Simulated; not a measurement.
# RhMn3N, CAM-B3LYP: a self-consistent calculation at fixed positions

Program: an electronic-structure code (development build), plane waves with its own PAW datasets. The cell is a known structure type with other elements put in, at an estimated volume. It was generated, and needn't be a real material.

## Input

Lengths are in Å, energies in eV and positions fractional. Keys for the starting density, mixing and convergence are left out.

```yaml
crystal:
  lattice:
    - [3.942344, 0.0, 0.0]
    - [0.0, 3.942344, 0.0]
    - [0.0, 0.0, 3.942344]
  atoms:
    - { symbol: Rh, position: [0.0, 0.0, 0.0], spin: 1.0 }
    - { symbol: Mn, position: [0.0, 0.5, 0.5], spin: -4.5 }
    - { symbol: Mn, position: [0.5, 0.0, 0.5], spin: 4.5 }
    - { symbol: Mn, position: [0.5, 0.5, 0.0], spin: -4.5 }
    - { symbol: "N", position: [0.5, 0.5, 0.5] }
kpoints:
  mp_grid: { grid: [5, 5, 5], shift: [0, 0, 0] }
magnetization:
  spin_polarized: true
scf:
  occupations: { method: fermi_dirac }
hamiltonian:
  pseudopotentials: { kind: paw }
  xc: cam_b3lyp
basis:
  ecutwfc: 420
```

## Result

- Free energy: -18522.3089 eV per cell, -3704.4618 eV per atom (its zero depends on the PAW datasets)
- Energy extrapolated to zero smearing: -18522.3087 eV per cell
- Valence electrons: 67
- k-points at the start of the run: 18
- Spin: collinear
- Total spin moment of the cell: about -4.0 μB

Electrons near each atom are the smooth valence density's integral over a sphere (radii in Å: Rh 1.40, Mn 1.40, N 1.02). The spheres may overlap, only waves up to 11 Å⁻¹ are summed, and the values aren't ionic charges. The spin moments are the program's own, from other spheres that don't overlap.

| Atom | Electrons | Spin moment, μB |
|---|---|---|
| Rh 1 | 16.42 | -0.12 |
| Mn 2 | 14.73 | -3.49 |
| Mn 3 | 14.74 | 3.51 |
| Mn 4 | 14.73 | -3.49 |
| N 5 | 5.25 | 0.05 |

Long-wave Fourier components of the smooth valence density, as its integral over the cell times exp(-iG·r), in electrons:

| h k l | d, Å | Re | Im |
|---|---|---|---|
| 0 0 1 | 3.942 | -2.84 | 0.00 |
| 0 1 0 | 3.942 | -2.84 | 0.00 |
| 1 0 0 | 3.942 | -2.84 | 0.00 |
| 0 1 1 | 2.788 | 3.44 | 0.00 |
| 0 1 -1 | 2.788 | 3.44 | 0.00 |
| 1 0 1 | 2.788 | 3.46 | 0.00 |
| 1 0 -1 | 2.788 | 3.46 | 0.00 |
| 1 1 0 | 2.788 | 3.44 | 0.00 |
| 1 -1 0 | 2.788 | 3.44 | 0.00 |
| 1 1 1 | 2.276 | 30.8 | 0.00 |
| 1 1 -1 | 2.276 | 30.8 | 0.00 |
| 1 -1 1 | 2.276 | 30.8 | 0.00 |
| 1 -1 -1 | 2.276 | 30.8 | 0.00 |
| 0 0 2 | 1.971 | 30.9 | 0.00 |

This state isn't known to be the ground state.
